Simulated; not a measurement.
# H14Cl14, PBE: a self-consistent calculation at fixed positions

Program: an electronic-structure code (development build), plane waves with its own PAW datasets. The cell is a slab in vacuum. It was generated, and needn't be a real material.

## Input

Lengths are in Å, energies in eV and positions fractional. Keys for the starting density, mixing and convergence are left out.

```yaml
crystal:
  lattice:
    - [3.78075, 0.0, 0.0]
    - [1.178836, 6.23563, 0.0]
    - [0.0, 0.0, 38.70771206]
  atoms:
    - { symbol: H, position: [0.092923, 0.103396, 0.21959448] }
    - { symbol: H, position: [0.363302, 0.583451, 0.26622857] }
    - { symbol: H, position: [0.669946, 0.019966, 0.30299057] }
    - { symbol: H, position: [0.966883, 0.489071, 0.34381925] }
    - { symbol: H, position: [0.217384, 0.946522, 0.39008475] }
    - { symbol: H, position: [0.536847, 0.399487, 0.42863714] }
    - { symbol: H, position: [0.84285, 0.855451, 0.47119492] }
    - { symbol: H, position: [0.142946, 0.295599, 0.51209189] }
    - { symbol: H, position: [0.40637, 0.766586, 0.55418916] }
    - { symbol: H, position: [0.71905, 0.215535, 0.5943726] }
    - { symbol: H, position: [0.029096, 0.693529, 0.63456567] }
    - { symbol: H, position: [0.332578, 0.142206, 0.67738085] }
    - { symbol: H, position: [0.59336, 0.609601, 0.71672118] }
    - { symbol: H, position: [0.929517, 0.040309, 0.75872478] }
    - { symbol: Cl, position: [0.73149, 0.840635, 0.24053106] }
    - { symbol: Cl, position: [0.990864, 0.300058, 0.28297852] }
    - { symbol: Cl, position: [0.316339, 0.753734, 0.32291245] }
    - { symbol: Cl, position: [0.590008, 0.221714, 0.36628269] }
    - { symbol: Cl, position: [0.91032, 0.684016, 0.40785203] }
    - { symbol: Cl, position: [0.223631, 0.11424, 0.44950718] }
    - { symbol: Cl, position: [0.50631, 0.581839, 0.49192488] }
    - { symbol: Cl, position: [0.772978, 0.040949, 0.5330915] }
    - { symbol: Cl, position: [0.117012, 0.471257, 0.57274877] }
    - { symbol: Cl, position: [0.378229, 0.957093, 0.61371577] }
    - { symbol: Cl, position: [0.686349, 0.419122, 0.65540681] }
    - { symbol: Cl, position: [0.97342, 0.87118, 0.69925945] }
    - { symbol: Cl, position: [0.280633, 0.315218, 0.74240644] }
    - { symbol: Cl, position: [0.553376, 0.765905, 0.78040552] }
kpoints:
  mp_grid: { grid: [5, 3, 1], shift: [0.5, 0.0, 0.0] }
magnetization:
  spin_polarized: false
scf:
  occupations: { method: fermi_dirac }
  lower_state_search: "off"
hamiltonian:
  pseudopotentials: { kind: paw }
  xc: pbe
efield:
  axis: 3
  dipole_correction: true
basis:
  ecutwfc: 420
```

## Result

- Free energy: -15305.3503 eV per cell, -546.6197 eV per atom (its zero depends on the PAW datasets)
- Energy extrapolated to zero smearing: -15305.2115 eV per cell
- Valence electrons: 112
- k-points at the start of the run: 8
- Spin: not polarised

Electrons near each atom are the smooth valence density's integral over a sphere (radii in Å: H 0.66, Cl 1.28). The spheres may overlap, only waves up to 11 Å⁻¹ are summed, and the values aren't ionic charges.

| Atom | Electrons |
|---|---|
| H 1 | 0.35 |
| H 2 | 0.32 |
| H 3 | 0.31 |
| H 4 | 0.31 |
| H 5 | 0.32 |
| H 6 | 0.31 |
| H 7 | 0.31 |
| H 8 | 0.30 |
| H 9 | 0.31 |
| H 10 | 0.31 |
| H 11 | 0.31 |
| H 12 | 0.31 |
| H 13 | 0.30 |
| H 14 | 0.31 |
| Cl 15 | 5.93 |
| Cl 16 | 5.94 |
| Cl 17 | 5.94 |
| Cl 18 | 5.95 |
| Cl 19 | 5.95 |
| Cl 20 | 5.95 |
| Cl 21 | 5.95 |
| Cl 22 | 5.95 |
| Cl 23 | 5.95 |
| Cl 24 | 5.95 |
| Cl 25 | 5.94 |
| Cl 26 | 5.94 |
| Cl 27 | 5.92 |
| Cl 28 | 5.89 |

Long-wave Fourier components of the smooth valence density, as its integral over the cell times exp(-iG·r), in electrons:

| h k l | d, Å | Re | Im |
|---|---|---|---|
| 0 0 1 | 38.708 | -59.0 | 3.31 |
| 0 0 2 | 19.354 | -14.6 | 1.48 |
| 0 0 3 | 12.903 | 13.4 | -1.85 |
| 0 0 4 | 9.677 | 12.9 | -3.83 |
| 0 0 5 | 7.742 | -2.69 | 1.76 |
| 0 0 6 | 6.451 | -9.94 | 3.46 |
| 0 1 0 | 6.236 | 3.14 | 4.68 |
| 0 1 1 | 6.156 | -0.22 | -0.05 |
| 0 1 -1 | 6.156 | 0.04 | 3.57 |
| 0 1 2 | 5.935 | -3.61 | -5.65 |
| 0 1 -2 | 5.935 | -0.06 | -4.20 |
| 0 1 3 | 5.614 | -0.80 | -2.14 |
| 0 1 -3 | 5.614 | -2.83 | -4.59 |
| 0 0 7 | 5.530 | -1.13 | -0.04 |

This state isn't known to be the ground state.
